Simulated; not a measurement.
# P10Ce2Ti4Si4, PBE: a self-consistent calculation at fixed positions

Program: an electronic-structure code (development build), plane waves with its own PAW datasets. The cell is a stack of two films. It was generated, and needn't be a real material.

## Input

Lengths are in Å, energies in eV and positions fractional. Keys for the starting density, mixing and convergence are left out.

```yaml
crystal:
  lattice:
    - [10.290904, -0.21212, 0.059504]
    - [0.202107, 5.38904, 0.024103]
    - [0.042625, 0.0306, 7.426054]
  atoms:
    - { symbol: P, position: [0.191258, 0.254924, 0.599272] }
    - { symbol: P, position: [0.731073, 0.203615, 0.475351] }
    - { symbol: P, position: [0.180178, 0.316381, 0.038433] }
    - { symbol: P, position: [0.619584, 0.342576, 0.181241] }
    - { symbol: Ce, position: [0.374767, 0.844199, 0.454184] }
    - { symbol: Ce, position: [0.999214, 0.68576, 0.195987] }
    - { symbol: P, position: [0.141507, 0.618169, 0.49612] }
    - { symbol: P, position: [0.659933, 0.785978, 0.489579] }
    - { symbol: P, position: [0.212977, 0.993004, 0.121103] }
    - { symbol: P, position: [0.683257, 0.768051, 0.171997] }
    - { symbol: P, position: [0.395263, 0.329878, 0.292598] }
    - { symbol: P, position: [0.906824, 0.169219, 0.335833] }
    - { symbol: Ti, position: [0.83715, 0.941073, 0.706731] }
    - { symbol: Ti, position: [0.012508, 0.497182, 0.733437] }
    - { symbol: Ti, position: [0.352074, 0.260276, 0.890457] }
    - { symbol: Ti, position: [0.531273, 0.749894, 0.878469] }
    - { symbol: Si, position: [0.045635, 0.037095, 0.713129] }
    - { symbol: Si, position: [0.813045, 0.510195, 0.760314] }
    - { symbol: Si, position: [0.566155, 0.200571, 0.834648] }
    - { symbol: Si, position: [0.289816, 0.660556, 0.853974] }
kpoints:
  mp_grid: { grid: [2, 4, 3], shift: [0.0, 0.0, 0.5] }
magnetization:
  spin_polarized: false
scf:
  occupations: { method: fermi_dirac }
  lower_state_search: "off"
hamiltonian:
  pseudopotentials: { kind: paw }
  xc: pbe
basis:
  ecutwfc: 420
```

## Result

- Free energy: -33247.0761 eV per cell, -1662.3538 eV per atom (its zero depends on the PAW datasets)
- Energy extrapolated to zero smearing: -33246.7463 eV per cell
- Valence electrons: 138
- k-points at the start of the run: 14
- Spin: not polarised

Electrons near each atom are the smooth valence density's integral over a sphere (radii in Å: P 1.39, Ce 1.40, Ti 1.40, Si 1.40). The spheres may overlap, only waves up to 11 Å⁻¹ are summed, and the values aren't ionic charges.

| Atom | Electrons |
|---|---|
| P 1 | 4.98 |
| P 2 | 4.77 |
| P 3 | 5.37 |
| P 4 | 4.27 |
| Ce 5 | 9.32 |
| Ce 6 | 9.32 |
| P 7 | 4.91 |
| P 8 | 4.48 |
| P 9 | 4.99 |
| P 10 | 4.37 |
| P 11 | 4.32 |
| P 12 | 4.55 |
| Ti 13 | 11.12 |
| Ti 14 | 11.43 |
| Ti 15 | 11.51 |
| Ti 16 | 10.69 |
| Si 17 | 3.68 |
| Si 18 | 3.57 |
| Si 19 | 3.29 |
| Si 20 | 3.35 |

Long-wave Fourier components of the smooth valence density, as its integral over the cell times exp(-iG·r), in electrons:

| h k l | d, Å | Re | Im |
|---|---|---|---|
| 1 0 0 | 10.291 | 2.71 | -6.50 |
| 0 0 1 | 7.426 | 0.58 | 17.5 |
| 1 0 1 | 6.054 | -11.3 | -3.96 |
| 1 0 -1 | 5.990 | -7.56 | -9.54 |
| 0 1 0 | 5.392 | -1.01 | 7.49 |
| 2 0 0 | 5.146 | 6.18 | 7.67 |
| 1 1 0 | 4.809 | -18.2 | 7.00 |
| 1 -1 0 | 4.743 | 2.32 | 7.04 |
| 0 1 1 | 4.381 | -5.15 | -5.67 |
| 0 1 -1 | 4.345 | -8.31 | -3.74 |
| 2 0 1 | 4.252 | -0.90 | -0.16 |
| 2 0 -1 | 4.207 | 14.3 | -8.03 |
| 1 1 1 | 4.061 | -10.6 | -10.6 |
| 1 1 -1 | 4.013 | -6.93 | 13.0 |

This state isn't known to be the ground state.
